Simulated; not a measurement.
# ThSe, PBE: a self-consistent calculation at fixed positions

Program: an electronic-structure code (development build), plane waves with its own PAW datasets. The cell is a known structure type with other elements put in, at an estimated volume. It was generated, and needn't be a real material.

## Input

Lengths are in Å, energies in eV and positions fractional. Keys for the starting density, mixing and convergence are left out.

```yaml
crystal:
  lattice:
    - [0.0, 2.899062, 2.899062]
    - [2.899062, 0.0, 2.899062]
    - [2.899062, 2.899062, 0.0]
  atoms:
    - { symbol: Th, position: [0.0, 0.0, 0.0] }
    - { symbol: Se, position: [0.5, 0.5, 0.5] }
kpoints:
  mp_grid: { grid: [5, 5, 5], shift: [0.0, 0.0, 0.0] }
magnetization:
  spin_polarized: false
scf:
  occupations: { method: fermi_dirac }
  lower_state_search: "off"
hamiltonian:
  pseudopotentials: { kind: paw }
  xc: pbe
basis:
  ecutwfc: 420
```

## Result

- Free energy: -18705.7166 eV per cell, -9352.8583 eV per atom (its zero depends on the PAW datasets)
- Energy extrapolated to zero smearing: -18705.6837 eV per cell
- Valence electrons: 28
- k-points at the start of the run: 10
- Spin: not polarised

Electrons near each atom are the smooth valence density's integral over a sphere (radii in Å: Th 1.40, Se 1.40). The spheres may overlap, only waves up to 11 Å⁻¹ are summed, and the values aren't ionic charges.

| Atom | Electrons |
|---|---|
| Th 1 | 8.64 |
| Se 2 | 15.37 |

Long-wave Fourier components of the smooth valence density, as its integral over the cell times exp(-iG·r), in electrons:

| h k l | d, Å | Re | Im |
|---|---|---|---|
| 0 0 1 | 3.348 | -6.94 | 0.00 |
| 0 1 0 | 3.348 | -6.94 | 0.00 |
| 1 0 0 | 3.348 | -6.94 | 0.00 |
| 1 1 1 | 3.348 | -6.94 | 0.00 |
| 0 1 1 | 2.899 | 14.2 | 0.00 |
| 1 0 1 | 2.899 | 14.2 | 0.00 |
| 1 1 0 | 2.899 | 14.2 | 0.00 |
| 0 1 -1 | 2.050 | 9.18 | 0.00 |
| 1 0 -1 | 2.050 | 9.18 | 0.00 |
| 1 1 2 | 2.050 | 9.18 | 0.00 |
| 1 2 1 | 2.050 | 9.18 | 0.00 |
| 1 -1 0 | 2.050 | 9.18 | 0.00 |
| 2 1 1 | 2.050 | 9.18 | 0.00 |
| 0 1 2 | 1.748 | -6.32 | 0.00 |

This state isn't known to be the ground state.
